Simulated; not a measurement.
# N2Ti2I2, a composed functional: a self-consistent calculation at fixed positions

Program: an electronic-structure code (development build), plane waves with its own PAW datasets. The cell is a slab in vacuum. It was generated, and needn't be a real material.

## Input

Lengths are in Å, energies in eV and positions fractional. Keys for the starting density, mixing and convergence are left out.

```yaml
crystal:
  lattice:
    - [8.81824, 0.0, 0.0]
    - [-0.223796, -3.529854, 0.0]
    - [0.0, 0.0, 14.561458]
  atoms:
    - { symbol: "N", position: [0.93181, 0.04274, 0.20764] }
    - { symbol: "N", position: [0.045316, 0.494385, 0.070827] }
    - { symbol: Ti, position: [0.059019, 0.533654, 0.214775] }
    - { symbol: Ti, position: [0.945967, 0.991121, 0.055785] }
    - { symbol: I, position: [0.297958, 0.094203, 0.209269] }
    - { symbol: I, position: [0.688567, 0.528672, 0.067001] }
kpoints:
  mp_grid: { grid: [2, 5, 1], shift: [0.0, 0.5, 0.0] }
magnetization:
  spin_polarized: false
scf:
  occupations: { method: fermi_dirac }
  lower_state_search: "off"
hamiltonian:
  pseudopotentials: { kind: paw }
  xc:
    exchange: { pbe: { weight: 1.0, kappa: 1.144, mu: 0.2736 } }
    correlation: pbesol
basis:
  ecutwfc: 420
```

## Result

- Free energy: -20987.2556 eV per cell, -3497.8759 eV per atom (its zero depends on the PAW datasets)
- Energy extrapolated to zero smearing: -20987.2534 eV per cell
- Valence electrons: 68
- k-points at the start of the run: 6
- Spin: not polarised

Electrons near each atom are the smooth valence density's integral over a sphere (radii in Å: N 1.02, Ti 1.40, I 1.40). The spheres may overlap, only waves up to 11 Å⁻¹ are summed, and the values aren't ionic charges.

| Atom | Electrons |
|---|---|
| N 1 | 4.69 |
| N 2 | 4.84 |
| Ti 3 | 11.01 |
| Ti 4 | 11.08 |
| I 5 | 15.18 |
| I 6 | 15.13 |

Long-wave Fourier components of the smooth valence density, as the integral over the cell of the density times exp(-iG·r), in electrons:

| h k l | d, Å | Re | Im |
|---|---|---|---|
| 0 0 1 | 14.562 | 38.6 | -45.1 |
| 1 0 0 | 8.801 | 18.9 | -0.07 |
| 1 0 1 | 7.532 | 0.92 | -1.52 |
| 1 0 -1 | 7.532 | 20.1 | 23.8 |
| 0 0 2 | 7.281 | -5.79 | -36.7 |
| 1 0 2 | 5.610 | 1.76 | 14.4 |
| 1 0 -2 | 5.610 | -5.75 | 33.9 |
| 0 0 3 | 4.854 | -8.71 | -5.23 |
| 2 0 0 | 4.400 | -0.25 | -1.23 |
| 1 0 3 | 4.250 | 21.0 | 13.7 |
| 1 0 -3 | 4.250 | -24.7 | 14.4 |
| 2 0 1 | 4.212 | 2.34 | -2.64 |
| 2 0 -1 | 4.212 | -0.85 | -4.78 |
| 2 0 2 | 3.766 | 0.04 | -6.06 |

This state isn't known to be the ground state.
